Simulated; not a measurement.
# Bi4Fe4O12, PBE +U: a self-consistent calculation at fixed positions

Program: an electronic-structure code (development build), plane waves with its own PAW datasets. The cell matches entry 2102910 of the Crystallography Open Database, at 1.039 times its volume per atom.

## Input

Lengths are in Å, energies in eV and positions fractional. Keys for the starting density, mixing and convergence are left out.

```yaml
crystal:
  lattice:
    - [0.0, 3.26744747, 9.38726802]
    - [5.6593762, 0.0, 0.0]
    - [0.0, -3.26744747, 4.69363401]
  atoms:
    - { symbol: Bi, position: [0.0, 0.0, 0.0], spin: 0.0 }
    - { symbol: Bi, position: [0.5, 0.5, 0.0], spin: 0.0 }
    - { symbol: Bi, position: [0.0, 0.5, 0.5], spin: 0.0 }
    - { symbol: Bi, position: [0.5, 0.0, 0.5], spin: 0.0 }
    - { symbol: Fe, position: [0.22067, 0.0, 0.22067], spin: 4.0 }
    - { symbol: Fe, position: [0.72067, 0.5, 0.22067], spin: -4.0 }
    - { symbol: Fe, position: [0.22067, 0.5, 0.72067], spin: 4.0 }
    - { symbol: Fe, position: [0.72067, 0.0, 0.72067], spin: -4.0 }
    - { symbol: O, position: [0.46136, 0.9389, 0.93496], spin: 0.0 }
    - { symbol: O, position: [0.96136, 0.4389, 0.93496], spin: 0.0 }
    - { symbol: O, position: [0.16761, 0.76735, 0.52246], spin: 0.0 }
    - { symbol: O, position: [0.66761, 0.26735, 0.52246], spin: 0.0 }
    - { symbol: O, position: [0.22871, 0.29375, 0.40026], spin: 0.0 }
    - { symbol: O, position: [0.72871, 0.79375, 0.40026], spin: 0.0 }
    - { symbol: O, position: [0.22871, 0.20625, 0.90026], spin: 0.0 }
    - { symbol: O, position: [0.72871, 0.70625, 0.90026], spin: 0.0 }
    - { symbol: O, position: [0.46136, 0.5611, 0.43496], spin: 0.0 }
    - { symbol: O, position: [0.96136, 0.0611, 0.43496], spin: 0.0 }
    - { symbol: O, position: [0.16761, 0.73265, 0.02246], spin: 0.0 }
    - { symbol: O, position: [0.66761, 0.23265, 0.02246], spin: 0.0 }
kpoints:
  mp_grid: { grid: [3, 3, 4], shift: [0.0, 0.5, 0.0] }
magnetization:
  spin_polarized: true
scf:
  occupations: { method: methfessel_paxton, width: 0.2695 }
hamiltonian:
  pseudopotentials: { kind: paw }
  xc: pbe
  hubbard:
    projectors: all-electron-ortho-atomic
    sites: [{ species: Fe, l: d, u_eff: 2.98 }]
basis:
  ecutwfc: 420
```

## Result

- Free energy: -74306.8428 eV per cell, -3715.3421 eV per atom (its zero depends on the PAW datasets)
- Energy extrapolated to zero smearing: -74306.8428 eV per cell
- Valence electrons: 196
- k-points at the start of the run: 19 (the crystal's symmetry wasn't imposed)
- Spin: collinear
- Total spin moment of the cell: about 0.0 μB

Electrons near each atom are the smooth valence density's integral over a sphere (radii in Å: Bi 1.40, Fe 1.40, O 0.95). The spheres may overlap, only waves up to 11 Å⁻¹ are summed, and the values aren't ionic charges. The spin moments are the program's own, from other spheres that don't overlap.

| Atom | Electrons | Spin moment, μB |
|---|---|---|
| Bi 1 | 12.59 | 0.00 |
| Bi 2 | 12.59 | 0.00 |
| Bi 3 | 12.59 | 0.00 |
| Bi 4 | 12.59 | 0.00 |
| Fe 5 | 15.66 | -3.77 |
| Fe 6 | 15.66 | -3.77 |
| Fe 7 | 15.66 | 3.77 |
| Fe 8 | 15.66 | 3.77 |
| O 9 | 5.65 | -0.05 |
| O 10 | 5.65 | -0.05 |
| O 11 | 5.65 | -0.05 |
| O 12 | 5.65 | -0.05 |
| O 13 | 5.65 | -0.05 |
| O 14 | 5.65 | -0.05 |
| O 15 | 5.65 | 0.05 |
| O 16 | 5.65 | 0.05 |
| O 17 | 5.65 | 0.05 |
| O 18 | 5.65 | 0.05 |
| O 19 | 5.65 | 0.05 |
| O 20 | 5.65 | 0.05 |

Long-wave Fourier components of the smooth valence density, as its integral over the cell times exp(-iG·r), in electrons:

| h k l | d, Å | Re | Im |
|---|---|---|---|
| 2 0 0 | 4.022 | -19.8 | -31.9 |
| 1 1 1 | 4.022 | -19.8 | -31.9 |
| 1 -1 1 | 4.022 | -19.8 | -31.9 |
| 2 0 2 | 2.859 | 53.0 | 17.0 |
| 3 1 1 | 2.859 | 53.0 | 17.0 |
| 3 -1 1 | 2.859 | 53.0 | 17.0 |
| 1 1 -1 | 2.830 | 53.4 | 0.00 |
| 1 -1 -1 | 2.830 | 53.4 | 0.00 |
| 0 2 0 | 2.830 | 53.4 | 0.00 |
| 3 1 0 | 2.423 | 17.1 | -13.6 |
| 3 -1 0 | 2.423 | -17.1 | 13.6 |
| 1 1 2 | 2.423 | 17.1 | -13.6 |
| 1 -1 2 | 2.423 | -17.1 | 13.6 |
| 2 2 1 | 2.423 | -17.0 | 13.6 |

This state isn't known to be the ground state.
